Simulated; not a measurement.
# SHf, RPBE: a self-consistent calculation at fixed positions

Program: an electronic-structure code (development build), plane waves with its own PAW datasets. The cell is a known structure type with other elements put in, at an estimated volume, with no exact symmetry. It was generated, and needn't be a real material.

## Input

Lengths are in Å, energies in eV and positions fractional. Keys for the starting density, mixing and convergence are left out.

```yaml
crystal:
  lattice:
    - [-0.00710262, 2.65759374, 2.65862592]
    - [2.66015276, 0.00192974, 2.64959257]
    - [2.67809182, 2.66650044, -0.01601032]
  atoms:
    - { symbol: S, position: [0.999627, 0.022348, 0.003508] }
    - { symbol: Hf, position: [0.495389, 0.517554, 0.452054] }
kpoints:
  mp_grid: { grid: [6, 6, 6], shift: [0.0, 0.0, 0.5] }
magnetization:
  spin_polarized: false
scf:
  occupations: { method: fermi_dirac }
  lower_state_search: "off"
hamiltonian:
  pseudopotentials: { kind: paw }
  xc: rpbe
basis:
  ecutwfc: 420
```

## Result

- Free energy: -16641.2222 eV per cell, -8320.6111 eV per atom (its zero depends on the PAW datasets)
- Energy extrapolated to zero smearing: -16641.2037 eV per cell
- Valence electrons: 32
- k-points at the start of the run: 108
- Spin: not polarised

Electrons near each atom are the smooth valence density's integral over a sphere (radii in Å: S 1.32, Hf 1.40). The spheres may overlap, only waves up to 11 Å⁻¹ are summed, and the values aren't ionic charges.

| Atom | Electrons |
|---|---|
| S 1 | 5.61 |
| Hf 2 | 23.97 |

Long-wave Fourier components of the smooth valence density, as its integral over the cell times exp(-iG·r), in electrons:

| h k l | d, Å | Re | Im |
|---|---|---|---|
| 0 0 1 | 3.094 | -14.2 | -5.38 |
| 1 0 0 | 3.080 | -14.9 | -0.51 |
| 1 1 1 | 3.069 | -14.5 | -4.35 |
| 0 1 0 | 3.067 | -14.8 | 1.55 |
| 0 1 1 | 2.673 | 17.7 | 2.71 |
| 1 1 0 | 2.662 | 17.9 | -1.57 |
| 1 0 1 | 2.661 | 17.1 | 5.14 |
| 1 0 -1 | 1.895 | 11.6 | -3.03 |
| 1 1 2 | 1.889 | 10.4 | 5.50 |
| 0 1 -1 | 1.884 | 10.9 | -4.57 |
| 1 -1 0 | 1.882 | 11.7 | 1.64 |
| 2 1 1 | 1.880 | 11.5 | 2.66 |
| 1 2 1 | 1.877 | 11.7 | 1.04 |
| 0 1 2 | 1.617 | -7.85 | -4.25 |

This state isn't known to be the ground state.
